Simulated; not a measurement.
# NaFeZr2F11, PBE: a self-consistent calculation at fixed positions

Program: an electronic-structure code (development build), plane waves with its own PAW datasets. The cell is strained, with displaced atoms. It was generated, and needn't be a real material.

## Input

Lengths are in Å, energies in eV and positions fractional. Keys for the starting density, mixing and convergence are left out.

```yaml
crystal:
  lattice:
    - [4.567173, 3.330445, 0.026864]
    - [4.716157, -3.531029, -0.089303]
    - [3.556097, -0.195811, -6.866893]
  atoms:
    - { symbol: Na, position: [0.973735, 0.010547, 0.995173] }
    - { symbol: Fe, position: [0.042009, 0.009391, 0.473231] }
    - { symbol: Zr, position: [0.461713, 0.526715, 0.772915] }
    - { symbol: Zr, position: [0.544659, 0.467358, 0.248286] }
    - { symbol: F, position: [0.477742, 0.506494, 0.499725] }
    - { symbol: F, position: [0.348689, 0.652572, 0.011287] }
    - { symbol: F, position: [0.693634, 0.355126, 0.014086] }
    - { symbol: F, position: [0.230146, 0.280825, 0.345672] }
    - { symbol: F, position: [0.762992, 0.782216, 0.648677] }
    - { symbol: F, position: [0.270584, 0.229704, 0.905521] }
    - { symbol: F, position: [0.781456, 0.713218, 0.101922] }
    - { symbol: F, position: [0.257068, 0.861343, 0.646955] }
    - { symbol: F, position: [0.181944, 0.793513, 0.313491] }
    - { symbol: F, position: [0.776502, 0.183602, 0.291578] }
    - { symbol: F, position: [0.793639, 0.240465, 0.680793] }
kpoints:
  mp_grid: { grid: [4, 4, 3], shift: [0.5, 0.5, 0.5] }
magnetization:
  spin_polarized: false
scf:
  occupations: { method: fermi_dirac }
  lower_state_search: "off"
hamiltonian:
  pseudopotentials: { kind: paw }
  xc: pbe
basis:
  ecutwfc: 420
```

## Result

- Free energy: -23240.4026 eV per cell, -1549.3602 eV per atom (its zero depends on the PAW datasets)
- Energy extrapolated to zero smearing: -23240.3663 eV per cell
- Valence electrons: 126
- k-points at the start of the run: 24
- Spin: not polarised

Electrons near each atom are the smooth valence density's integral over a sphere (radii in Å: Na 1.40, Fe 1.40, Zr 1.40, F 0.96). The spheres may overlap, only waves up to 11 Å⁻¹ are summed, and the values aren't ionic charges.

| Atom | Electrons |
|---|---|
| Na 1 | 8.46 |
| Fe 2 | 15.78 |
| Zr 3 | 9.96 |
| Zr 4 | 10.86 |
| F 5 | 6.81 |
| F 6 | 6.75 |
| F 7 | 6.79 |
| F 8 | 6.74 |
| F 9 | 6.66 |
| F 10 | 6.69 |
| F 11 | 6.74 |
| F 12 | 6.75 |
| F 13 | 6.70 |
| F 14 | 6.84 |
| F 15 | 6.67 |

Long-wave Fourier components of the smooth valence density, as its integral over the cell times exp(-iG·r), in electrons:

| h k l | d, Å | Re | Im |
|---|---|---|---|
| 0 0 1 | 6.840 | -6.07 | -5.03 |
| 0 1 0 | 5.322 | -1.49 | -2.51 |
| 1 0 0 | 5.205 | -1.21 | -1.78 |
| 0 1 1 | 5.085 | -17.2 | 0.39 |
| 1 0 1 | 4.812 | -7.80 | 2.60 |
| 1 1 1 | 4.585 | -6.52 | -1.59 |
| 1 1 0 | 4.107 | 51.0 | -5.78 |
| 1 0 -1 | 3.691 | -7.97 | 11.8 |
| 0 1 -1 | 3.659 | -7.92 | -2.78 |
| 1 1 2 | 3.567 | 3.55 | -2.06 |
| 0 1 2 | 3.434 | 33.7 | 4.74 |
| 1 -1 0 | 3.427 | 34.0 | -3.43 |
| 0 0 2 | 3.420 | 8.41 | 0.94 |
| 1 0 2 | 3.293 | 37.9 | -2.57 |

This state isn't known to be the ground state.
